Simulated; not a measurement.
# NiFe, PBE with spin-orbit coupling: a self-consistent calculation at fixed positions

Program: an electronic-structure code (development build), plane waves with its own PAW datasets. The cell is a known structure type with other elements put in, at an estimated volume. It was generated, and needn't be a real material.

## Input

Lengths are in Å, energies in eV and positions fractional. Keys for the starting density, mixing and convergence are left out.

```yaml
crystal:
  lattice:
    - [2.865857, 0.0, 0.0]
    - [0.0, 2.865857, 0.0]
    - [0.0, 0.0, 2.865857]
  atoms:
    - { symbol: Ni, position: [0.0, 0.0, 0.0], spin: 1.9, spin_axis: [0.0, 0.0, 1.0] }
    - { symbol: Fe, position: [0.5, 0.5, 0.5], spin: 3.8, spin_axis: [0.56346, 0.0, 0.82614] }
kpoints:
  mp_grid: { grid: [6, 6, 6], shift: [0.0, 0.0, 0.0] }
magnetization:
  noncollinear: true
  spin_orbit: true
scf:
  occupations: { method: fermi_dirac, width: 0.0779 }
hamiltonian:
  pseudopotentials: { kind: paw_fr }
  xc: pbe
basis:
  ecutwfc: 420
```

## Result

The moments were held by a constraint that the input above leaves out: spin_locking {"lock_directions": true}.

- Free energy: -10320.5149 eV per cell, -5160.2574 eV per atom (its zero depends on the PAW datasets)
- Energy extrapolated to zero smearing: -10320.4826 eV per cell
- Valence electrons: 34
- k-points at the start of the run: 80
- Spin: spinor wavefunctions
- Total spin moment of the cell: about (1.6, 0.0, 3.1) μB

Electrons near each atom are the smooth valence density's integral over a sphere (radii in Å: Ni 1.38, Fe 1.40). The spheres may overlap, only waves up to 11 Å⁻¹ are summed, and the values aren't ionic charges. The spin moments are the program's own, under a smooth weight round each atom that overlaps its neighbours', so an atom can show some of a neighbour's spin and they needn't add up to the total.

| Atom | Electrons | Spin moment (x, y, z), μB |
|---|---|---|
| Ni 1 | 17.83 | 0.04, 0.00, 0.80 |
| Fe 2 | 15.67 | 1.57, 0.00, 2.31 |

Long-wave Fourier components of the smooth valence density, as the integral over the cell of the density times exp(-iG·r), in electrons:

| h k l | d, Å | Re | Im |
|---|---|---|---|
| 0 0 1 | 2.866 | 2.21 | 0.00 |
| 0 1 0 | 2.866 | 2.21 | 0.00 |
| 1 0 0 | 2.866 | 2.21 | 0.00 |
| 0 1 1 | 2.026 | 19.0 | 0.00 |
| 0 1 -1 | 2.026 | 19.0 | 0.00 |
| 1 0 1 | 2.026 | 19.0 | 0.00 |
| 1 0 -1 | 2.026 | 19.0 | 0.00 |
| 1 1 0 | 2.026 | 19.0 | 0.00 |
| 1 -1 0 | 2.026 | 19.0 | 0.00 |
| 1 1 1 | 1.655 | 1.92 | 0.00 |
| 1 1 -1 | 1.655 | 1.92 | 0.00 |
| 1 -1 1 | 1.655 | 1.92 | 0.00 |
| 1 -1 -1 | 1.655 | 1.92 | 0.00 |
| 0 0 2 | 1.433 | 12.9 | 0.00 |
